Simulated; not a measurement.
# MnSb2O6, r2SCAN with spin-orbit coupling: a self-consistent calculation at fixed positions

Program: an electronic-structure code (development build), plane waves with its own PAW datasets. The cell is strained, with displaced atoms. It was generated, and needn't be a real material.

## Input

Lengths are in Å, energies in eV and positions fractional. Keys for the starting density, mixing and convergence are left out.

```yaml
crystal:
  lattice:
    - [5.021537, 0.051928, -0.034095]
    - [-2.465793, 4.508935, -0.006697]
    - [-0.030535, -0.024555, 4.620904]
  atoms:
    - { symbol: Mn, position: [0.99872, 0.997546, 0.992928] }
    - { symbol: Sb, position: [0.325136, 0.658877, 0.503412] }
    - { symbol: Sb, position: [0.660517, 0.333207, 0.49886] }
    - { symbol: O, position: [0.35051, 0.995734, 0.26473] }
    - { symbol: O, position: [0.00432, 0.35885, 0.268896] }
    - { symbol: O, position: [0.639497, 0.639437, 0.268596] }
    - { symbol: O, position: [0.00351, 0.640512, 0.733085] }
    - { symbol: O, position: [0.650924, 0.011009, 0.732504] }
    - { symbol: O, position: [0.35666, 0.358584, 0.738211] }
kpoints:
  mp_grid: { grid: [4, 4, 4], shift: [0.0, 0.5, 0.5] }
magnetization:
  noncollinear: true
  spin_orbit: true
scf:
  occupations: { method: fermi_dirac }
hamiltonian:
  pseudopotentials: { kind: paw_fr }
  xc: r2scan
basis:
  ecutwfc: 500
```

## Result

- Free energy: -20285.9978 eV per cell, -2253.9998 eV per atom (its zero depends on the PAW datasets)
- Energy extrapolated to zero smearing: -20285.8831 eV per cell
- Valence electrons: 81
- k-points at the start of the run: 32
- Spin: spinor wavefunctions, with every site's spin moment under 0.01 μB

Electrons near each atom are the smooth valence density's integral over a sphere (radii in Å: Mn 1.40, Sb 1.40, O 0.95). The spheres may overlap, only waves up to 11 Å⁻¹ are summed, and the values aren't ionic charges.

| Atom | Electrons |
|---|---|
| Mn 1 | 14.06 |
| Sb 2 | 14.14 |
| Sb 3 | 14.09 |
| O 4 | 5.79 |
| O 5 | 5.82 |
| O 6 | 5.82 |
| O 7 | 5.84 |
| O 8 | 5.79 |
| O 9 | 5.83 |

Long-wave Fourier components of the smooth valence density, as the integral over the cell of the density times exp(-iG·r), in electrons:

| h k l | d, Å | Re | Im |
|---|---|---|---|
| 0 0 1 | 4.620 | -13.4 | 0.72 |
| 0 1 0 | 4.534 | -2.15 | -0.39 |
| 1 0 0 | 4.430 | -0.94 | -0.71 |
| 1 -1 0 | 4.355 | -1.13 | -0.17 |
| 0 1 -1 | 3.253 | 20.4 | -0.09 |
| 1 0 -1 | 3.225 | 19.9 | -0.25 |
| 0 1 1 | 3.220 | 20.7 | 0.73 |
| 1 -1 -1 | 3.180 | 20.1 | -0.14 |
| 1 0 1 | 3.171 | 19.5 | 0.84 |
| 1 -1 1 | 3.159 | 19.3 | 0.09 |
| 1 1 0 | 2.613 | 13.7 | 1.52 |
| 1 -2 0 | 2.567 | 12.5 | -0.44 |
| 2 -1 0 | 2.510 | 12.2 | 1.12 |
| 0 0 2 | 2.310 | 1.51 | 0.85 |

A later search on this cell and these settings reached a lower state, so the state above isn't the ground state.
